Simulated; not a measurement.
# P2Ni, PBE +U with spin-orbit coupling: a self-consistent calculation at fixed positions

Program: an electronic-structure code (development build), plane waves with its own PAW datasets. The cell is a known structure type with other elements put in, then strained and with its atoms displaced. It was generated, and needn't be a real material.

## Input

Lengths are in Å, energies in eV and positions fractional. Keys for the starting density, mixing and convergence are left out.

```yaml
crystal:
  lattice:
    - [2.761358, 0.01078, 0.059484]
    - [0.01078, 2.691037, 0.030796]
    - [0.12273, 0.063541, 5.796732]
  atoms:
    - { symbol: P, position: [0.526696, 0.438882, 0.303298] }
    - { symbol: P, position: [0.548411, 0.531008, 0.670374] }
    - { symbol: Ni, position: [0.061034, 0.961152, 0.047871], spin: 2, spin_axis: [0.02117, 0.01096, 0.99972] }
kpoints:
  mp_grid: { grid: [6, 7, 3], shift: [0.0, 0.0, 0.0] }
magnetization:
  noncollinear: true
  spin_orbit: true
scf:
  occupations: { method: fermi_dirac }
hamiltonian:
  pseudopotentials: { kind: paw_fr }
  xc: pbe
  hubbard:
    projectors: all-electron-ortho-atomic
    sites: [{ species: Ni, l: d, u_eff: 1.56 }]
basis:
  ecutwfc: 420
```

## Result

- Free energy: -7349.8562 eV per cell, -2449.9521 eV per atom (its zero depends on the PAW datasets)
- Energy extrapolated to zero smearing: -7349.8276 eV per cell
- Valence electrons: 28
- k-points at the start of the run: 126
- Spin: spinor wavefunctions, with every site's spin moment under 0.01 μB

Electrons near each atom are the smooth valence density's integral over a sphere (radii in Å: P 1.39, Ni 1.38). The spheres may overlap, only waves up to 11 Å⁻¹ are summed, and the values aren't ionic charges.

| Atom | Electrons |
|---|---|
| P 1 | 4.79 |
| P 2 | 4.47 |
| Ni 3 | 17.71 |

Eigenvalues of the Hubbard occupation matrices (spin and orbital together):

- Ni 3 3d: 0.86 0.86 0.88 0.88 0.89 0.89 0.92 0.92 0.93 0.93

Long-wave Fourier components of the smooth valence density, as its integral over the cell times exp(-iG·r), in electrons:

| h k l | d, Å | Re | Im |
|---|---|---|---|
| 0 0 1 | 5.792 | 12.8 | -5.16 |
| 0 0 2 | 2.896 | 8.93 | -8.00 |
| 1 0 0 | 2.759 | 9.41 | -4.24 |
| 0 1 0 | 2.691 | 10.0 | 2.88 |
| 1 0 1 | 2.533 | 10.3 | -8.00 |
| 0 1 1 | 2.461 | 12.5 | -0.67 |
| 1 0 -1 | 2.451 | 13.0 | -1.28 |
| 0 1 -1 | 2.420 | 11.5 | 6.30 |
| 1 0 2 | 2.042 | 6.36 | -8.97 |
| 0 1 2 | 1.993 | 10.3 | -3.58 |
| 1 0 -2 | 1.956 | 10.3 | 2.18 |
| 0 1 -2 | 1.950 | 6.95 | 7.74 |
| 1 1 0 | 1.933 | 10.6 | -1.46 |
| 0 0 3 | 1.931 | 6.63 | -7.96 |

This state isn't known to be the ground state.
